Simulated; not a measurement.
# Bi2H3, r2SCAN: a self-consistent calculation at fixed positions

Program: an electronic-structure code (development build), plane waves with its own PAW datasets. The cell is a known structure type with other elements put in, at an estimated volume. It was generated, and needn't be a real material.

## Input

Lengths are in Å, energies in eV and positions fractional. Keys for the starting density, mixing and convergence are left out.

```yaml
crystal:
  lattice:
    - [3.550701, 0.0, 0.0]
    - [-1.77535, 3.074999, 0.0]
    - [-1.77535, 1.025, 8.229652]
  atoms:
    - { symbol: Bi, position: [0.4, 0.6, 0.2] }
    - { symbol: Bi, position: [0.6, 0.4, 0.8] }
    - { symbol: H, position: [0.0, 0.0, 0.0] }
    - { symbol: H, position: [0.2095, 0.7905, 0.6285] }
    - { symbol: H, position: [0.7905, 0.2095, 0.3715] }
kpoints:
  mp_grid: { grid: [6, 6, 3], shift: [0.5, 0.5, 0.0] }
magnetization:
  spin_polarized: false
scf:
  occupations: { method: cold, width: 0.0223 }
  lower_state_search: "off"
hamiltonian:
  pseudopotentials: { kind: paw }
  xc: r2scan
basis:
  ecutwfc: 500
```

## Result

- Free energy: -24865.5346 eV per cell, -4973.1069 eV per atom (its zero depends on the PAW datasets)
- Energy extrapolated to zero smearing: -24865.5347 eV per cell
- Valence electrons: 33
- k-points at the start of the run: 33
- Spin: not polarised

Electrons near each atom are the smooth valence density's integral over a sphere (radii in Å: Bi 1.40, H 0.66). The spheres may overlap, only waves up to 11 Å⁻¹ are summed, and the values aren't ionic charges.

| Atom | Electrons |
|---|---|
| Bi 1 | 12.64 |
| Bi 2 | 12.64 |
| H 3 | 0.54 |
| H 4 | 0.53 |
| H 5 | 0.53 |

Long-wave Fourier components of the smooth valence density, as its integral over the cell times exp(-iG·r), in electrons:

| h k l | d, Å | Re | Im |
|---|---|---|---|
| 0 0 1 | 8.230 | 7.95 | 0.00 |
| 0 0 2 | 4.115 | -15.8 | 0.00 |
| 0 1 0 | 3.051 | -11.9 | 0.00 |
| 1 0 0 | 3.051 | -11.9 | 0.00 |
| 1 -1 -1 | 3.051 | -11.9 | 0.00 |
| 0 1 1 | 2.984 | 4.33 | 0.00 |
| 1 0 -1 | 2.984 | 4.33 | 0.00 |
| 1 -1 0 | 2.984 | 4.33 | 0.00 |
| 0 1 -1 | 2.752 | -10.2 | 0.00 |
| 1 0 1 | 2.752 | -10.2 | 0.00 |
| 1 -1 -2 | 2.752 | -10.2 | 0.00 |
| 0 0 3 | 2.743 | -9.91 | 0.00 |
| 0 1 2 | 2.610 | 15.1 | 0.00 |
| 1 0 -2 | 2.610 | 15.1 | 0.00 |

This state isn't known to be the ground state.
